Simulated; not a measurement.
# Co4N2, r2SCAN +U: a self-consistent calculation at fixed positions

Program: an electronic-structure code (development build), plane waves with its own PAW datasets. The cell is strained, with displaced atoms. It was generated, and needn't be a real material.

## Input

Lengths are in Å, energies in eV and positions fractional. Keys for the starting density, mixing and convergence are left out.

```yaml
crystal:
  lattice:
    - [2.84313, 0.049594, -0.024342]
    - [0.080045, 4.629286, 0.011712]
    - [-0.037059, 0.011047, 4.362672]
  atoms:
    - { symbol: Co, position: [0.967106, 0.348017, 0.239114], spin: 3.0 }
    - { symbol: Co, position: [0.505301, 0.179742, 0.750261], spin: 3.0 }
    - { symbol: Co, position: [0.062351, 0.703285, 0.721601], spin: 3.0 }
    - { symbol: Co, position: [0.528728, 0.797612, 0.261715], spin: 3.0 }
    - { symbol: "N", position: [0.052806, 0.019323, 0.995075] }
    - { symbol: "N", position: [0.507009, 0.527195, 0.505582] }
kpoints:
  mp_grid: { grid: [6, 4, 4], shift: [0.5, 0.0, 0.5] }
magnetization:
  spin_polarized: true
scf:
  occupations: { method: fermi_dirac }
hamiltonian:
  pseudopotentials: { kind: paw }
  xc: r2scan
  hubbard:
    projectors: all-electron-ortho-atomic
    sites:
      - { species: Co, l: d, u_eff: 4.88 }
      - { species: "N", l: p, u_eff: 0.0 }
    v: [{ species: [Co, "N"], l: [d, p], v: 0.83, r_cut: 1.971 }]
basis:
  ecutwfc: 500
```

## Result

- Free energy: -21285.0713 eV per cell, -3547.5119 eV per atom (its zero depends on the PAW datasets)
- Energy extrapolated to zero smearing: -21285.0621 eV per cell
- Valence electrons: 78
- k-points at the start of the run: 48
- Spin: collinear
- Total spin moment of the cell: about 0.0 μB

Electrons near each atom are the smooth valence density's integral over a sphere (radii in Å: Co 1.39, N 1.02). The spheres may overlap, only waves up to 11 Å⁻¹ are summed, and the values aren't ionic charges. The spin moments are the program's own, from other spheres that don't overlap.

| Atom | Electrons | Spin moment, μB |
|---|---|---|
| Co 1 | 17.26 | 1.66 |
| Co 2 | 17.20 | 2.14 |
| Co 3 | 17.55 | -1.96 |
| Co 4 | 17.62 | -1.68 |
| N 5 | 5.19 | 0.09 |
| N 6 | 5.49 | -0.12 |

Long-wave Fourier components of the smooth valence density, as the integral over the cell of the density times exp(-iG·r), in electrons:

| h k l | d, Å | Re | Im |
|---|---|---|---|
| 0 1 0 | 4.627 | -2.13 | 3.07 |
| 0 0 1 | 4.362 | -2.62 | -0.01 |
| 0 1 1 | 3.183 | 8.08 | 0.61 |
| 0 1 -1 | 3.165 | 5.57 | -10.4 |
| 1 0 0 | 2.841 | -1.07 | -0.49 |
| 1 1 0 | 2.460 | -7.58 | -0.77 |
| 1 0 -1 | 2.400 | -2.97 | 0.76 |
| 1 -1 0 | 2.385 | -15.9 | -0.09 |
| 1 0 1 | 2.362 | 12.9 | -1.26 |
| 0 2 0 | 2.314 | -23.2 | 0.54 |
| 0 0 2 | 2.181 | -35.5 | -3.44 |
| 1 1 -1 | 2.154 | 37.4 | -8.16 |
| 1 1 1 | 2.132 | -37.8 | 3.54 |
| 1 -1 -1 | 2.108 | -32.7 | 2.41 |

This state isn't known to be the ground state.
